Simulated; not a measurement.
# Rh2K2Sb2, r2SCAN with spin-orbit coupling: a self-consistent calculation at fixed positions

Program: an electronic-structure code (development build), plane waves with its own PAW datasets. The cell is a known structure type with other elements put in, then strained and with its atoms displaced. It was generated, and needn't be a real material.

## Input

Lengths are in Å, energies in eV and positions fractional. Keys for the starting density, mixing and convergence are left out.

```yaml
crystal:
  lattice:
    - [4.852227, -0.048372, 0.054449]
    - [-0.048372, 4.804893, 0.044904]
    - [0.092808, 0.076538, 8.205546]
  atoms:
    - { symbol: Rh, position: [0.00929, 0.002068, 0.98882], spin: 1, spin_axis: [0.01131, 0.00933, 0.99989] }
    - { symbol: Rh, position: [0.448759, 0.448628, 0.059633], spin: 1, spin_axis: [0.01131, 0.00933, 0.99989] }
    - { symbol: K, position: [0.484296, 0.007213, 0.624755] }
    - { symbol: K, position: [0.033046, 0.480421, 0.38897] }
    - { symbol: Sb, position: [0.447613, 0.018341, 0.214866] }
    - { symbol: Sb, position: [0.036857, 0.44791, 0.781984] }
kpoints:
  mp_grid: { grid: [4, 4, 3], shift: [0.0, 0.0, 0.5] }
magnetization:
  noncollinear: true
  spin_orbit: true
scf:
  occupations: { method: fermi_dirac }
hamiltonian:
  pseudopotentials: { kind: paw_fr }
  xc: r2scan
basis:
  ecutwfc: 500
```

## Result

- Free energy: -28876.7987 eV per cell, -4812.7998 eV per atom (its zero depends on the PAW datasets)
- Energy extrapolated to zero smearing: -28876.7127 eV per cell
- Valence electrons: 82
- k-points at the start of the run: 48
- Spin: spinor wavefunctions
- Total spin moment of the cell: about (0.0, 0.0, 0.0) μB

Electrons near each atom are the smooth valence density's integral over a sphere (radii in Å: Rh 1.40, K 1.40, Sb 1.40). The spheres may overlap, only waves up to 11 Å⁻¹ are summed, and the values aren't ionic charges. The spin moments are the program's own, under a smooth weight round each atom that overlaps its neighbours', so an atom can show some of a neighbour's spin and they needn't add up to the total.

| Atom | Electrons | Spin moment (x, y, z), μB |
|---|---|---|
| Rh 1 | 15.85 | 0.00, 0.00, 0.01 |
| Rh 2 | 16.01 | 0.00, 0.00, 0.00 |
| K 3 | 7.85 | 0.00, 0.00, 0.00 |
| K 4 | 7.86 | 0.00, 0.00, 0.00 |
| Sb 5 | 13.17 | 0.00, 0.00, 0.00 |
| Sb 6 | 13.03 | 0.00, 0.00, 0.00 |

Long-wave Fourier components of the smooth valence density, as its integral over the cell times exp(-iG·r), in electrons:

| h k l | d, Å | Re | Im |
|---|---|---|---|
| 0 0 1 | 8.203 | 24.7 | -4.12 |
| 1 0 0 | 4.851 | 0.92 | -14.1 |
| 0 1 0 | 4.803 | 1.27 | -11.1 |
| 1 0 1 | 4.218 | -1.84 | 13.6 |
| 0 1 1 | 4.180 | 2.61 | -11.3 |
| 1 0 -1 | 4.134 | 3.97 | -22.4 |
| 0 1 -1 | 4.111 | 1.76 | 2.63 |
| 0 0 2 | 4.101 | 3.32 | -7.62 |
| 1 -1 0 | 3.448 | -4.48 | 1.44 |
| 1 1 0 | 3.379 | -9.26 | 3.39 |
| 1 -1 1 | 3.182 | 18.8 | -4.57 |
| 1 -1 -1 | 3.176 | 32.8 | 2.10 |
| 1 0 2 | 3.168 | 1.59 | 27.4 |
| 1 1 1 | 3.157 | 25.3 | 1.70 |

This state isn't known to be the ground state.
